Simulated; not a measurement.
# Pd2SnLu, r2SCAN: a self-consistent calculation at fixed positions

Program: an electronic-structure code (development build), plane waves with its own PAW datasets. The cell is a known structure type with other elements put in, then strained and with its atoms displaced. It was generated, and needn't be a real material.

## Input

Lengths are in Å, energies in eV and positions fractional. Keys for the starting density, mixing and convergence are left out.

```yaml
crystal:
  lattice:
    - [-0.002199, 3.366355, 3.352873]
    - [3.371302, -0.000203, 3.350877]
    - [3.374794, 3.36785, -0.003695]
  atoms:
    - { symbol: Pd, position: [0.246193, 0.241149, 0.259027] }
    - { symbol: Pd, position: [0.790338, 0.739745, 0.759912] }
    - { symbol: Sn, position: [0.494607, 0.472679, 0.506164] }
    - { symbol: Lu, position: [0.03175, 0.973816, 0.991813] }
kpoints:
  mp_grid: { grid: [5, 5, 5], shift: [0.0, 0.0, 0.0] }
magnetization:
  spin_polarized: false
scf:
  occupations: { method: cold, width: 0.0114 }
  lower_state_search: "off"
hamiltonian:
  pseudopotentials: { kind: paw }
  xc: r2scan
basis:
  ecutwfc: 500
```

## Result

- Free energy: -34757.2839 eV per cell, -8689.3210 eV per atom (its zero depends on the PAW datasets)
- Energy extrapolated to zero smearing: -34757.2839 eV per cell
- Valence electrons: 75
- k-points at the start of the run: 63
- Spin: not polarised

Electrons near each atom are the smooth valence density's integral over a sphere (radii in Å: Pd 1.40, Sn 1.40, Lu 1.40). The spheres may overlap, only waves up to 11 Å⁻¹ are summed, and the values aren't ionic charges.

| Atom | Electrons |
|---|---|
| Pd 1 | 17.37 |
| Pd 2 | 17.39 |
| Sn 3 | 12.31 |
| Lu 4 | 22.91 |

Long-wave Fourier components of the smooth valence density, as its integral over the cell times exp(-iG·r), in electrons:

| h k l | d, Å | Re | Im |
|---|---|---|---|
| 0 0 1 | 3.889 | 9.70 | 1.39 |
| 1 0 0 | 3.887 | 13.1 | -4.65 |
| 0 1 0 | 3.884 | 9.39 | 1.51 |
| 1 1 1 | 3.883 | 6.01 | -0.87 |
| 0 1 1 | 3.374 | 1.28 | 5.13 |
| 1 0 1 | 3.367 | 2.22 | 1.64 |
| 1 1 0 | 3.354 | 1.85 | 2.58 |
| 1 1 2 | 2.384 | 39.2 | -1.40 |
| 1 -1 0 | 2.383 | 38.3 | -9.33 |
| 1 0 -1 | 2.381 | 39.1 | -4.20 |
| 0 1 -1 | 2.377 | 39.3 | 5.21 |
| 1 2 1 | 2.377 | 38.9 | 3.74 |
| 2 1 1 | 2.376 | 38.1 | -5.47 |
| 0 1 2 | 2.034 | 7.02 | 2.89 |

This state isn't known to be the ground state.
